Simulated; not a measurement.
# Tb2Ge2, a composed functional: a self-consistent calculation at fixed positions

Program: an electronic-structure code (development build), plane waves with its own PAW datasets. The cell matches entry 1539236 of the Crystallography Open Database, at 1.023 times its volume per atom.

## Input

Lengths are in Å, energies in eV and positions fractional. Keys for the starting density, mixing and convergence are left out.

```yaml
crystal:
  lattice:
    - [2.15612102, 5.37579407, 0.0]
    - [2.15612102, -5.37579407, 0.0]
    - [0.0, 0.0, -7.89754888]
  atoms:
    - { symbol: Tb, position: [0.1413, 0.8587, 0.75], spin: 6.0 }
    - { symbol: Tb, position: [0.8587, 0.1413, 0.25], spin: 6.0 }
    - { symbol: Ge, position: [0.422, 0.578, 0.75] }
    - { symbol: Ge, position: [0.578, 0.422, 0.25] }
kpoints:
  mp_grid: { grid: [5, 5, 3], shift: [0.5, 0.5, 0.5] }
magnetization:
  spin_polarized: true
scf:
  occupations: { method: fermi_dirac }
hamiltonian:
  pseudopotentials: { kind: paw }
  xc:
    exchange: { pbe: { weight: 1.0, kappa: 0.795, mu: 0.1019 } }
    correlation: lyp
basis:
  ecutwfc: 420
```

## Result

- Free energy: -28047.1181 eV per cell, -7011.7795 eV per atom (its zero depends on the PAW datasets)
- Energy extrapolated to zero smearing: -28046.8337 eV per cell
- Valence electrons: 66
- k-points at the start of the run: 38 (the crystal's symmetry wasn't imposed)
- Spin: collinear
- Total spin moment of the cell: about 11.6 μB

Electrons near each atom are the smooth valence density's integral over a sphere (radii in Å: Tb 1.40, Ge 1.40). The spheres may overlap, only waves up to 11 Å⁻¹ are summed, and the values aren't ionic charges. The spin moments are the program's own, from other spheres that don't overlap.

| Atom | Electrons | Spin moment, μB |
|---|---|---|
| Tb 1 | 16.59 | 5.66 |
| Tb 2 | 16.59 | 5.66 |
| Ge 3 | 12.63 | 0.00 |
| Ge 4 | 12.63 | 0.00 |

Long-wave Fourier components of the smooth valence density, as its integral over the cell times exp(-iG·r), in electrons:

| h k l | d, Å | Re | Im |
|---|---|---|---|
| 1 -1 0 | 5.376 | 7.43 | 0.00 |
| 1 -1 1 | 4.444 | 8.99 | 0.00 |
| 1 -1 -1 | 4.444 | -8.99 | 0.00 |
| 0 1 0 | 4.002 | -2.38 | 0.00 |
| 1 0 0 | 4.002 | -2.38 | 0.00 |
| 0 0 2 | 3.949 | -49.8 | 0.00 |
| 0 1 1 | 3.570 | -30.0 | 0.00 |
| 0 1 -1 | 3.570 | 30.0 | 0.00 |
| 1 0 1 | 3.570 | 30.0 | 0.00 |
| 1 0 -1 | 3.570 | -30.0 | 0.00 |
| 1 -1 2 | 3.183 | -6.17 | 0.00 |
| 1 -1 -2 | 3.183 | -6.17 | 0.00 |
| 0 1 2 | 2.811 | 2.41 | 0.00 |
| 0 1 -2 | 2.811 | 2.41 | 0.00 |

This state isn't known to be the ground state. An open f shell has many self-consistent states, and a run often ends in a higher one.
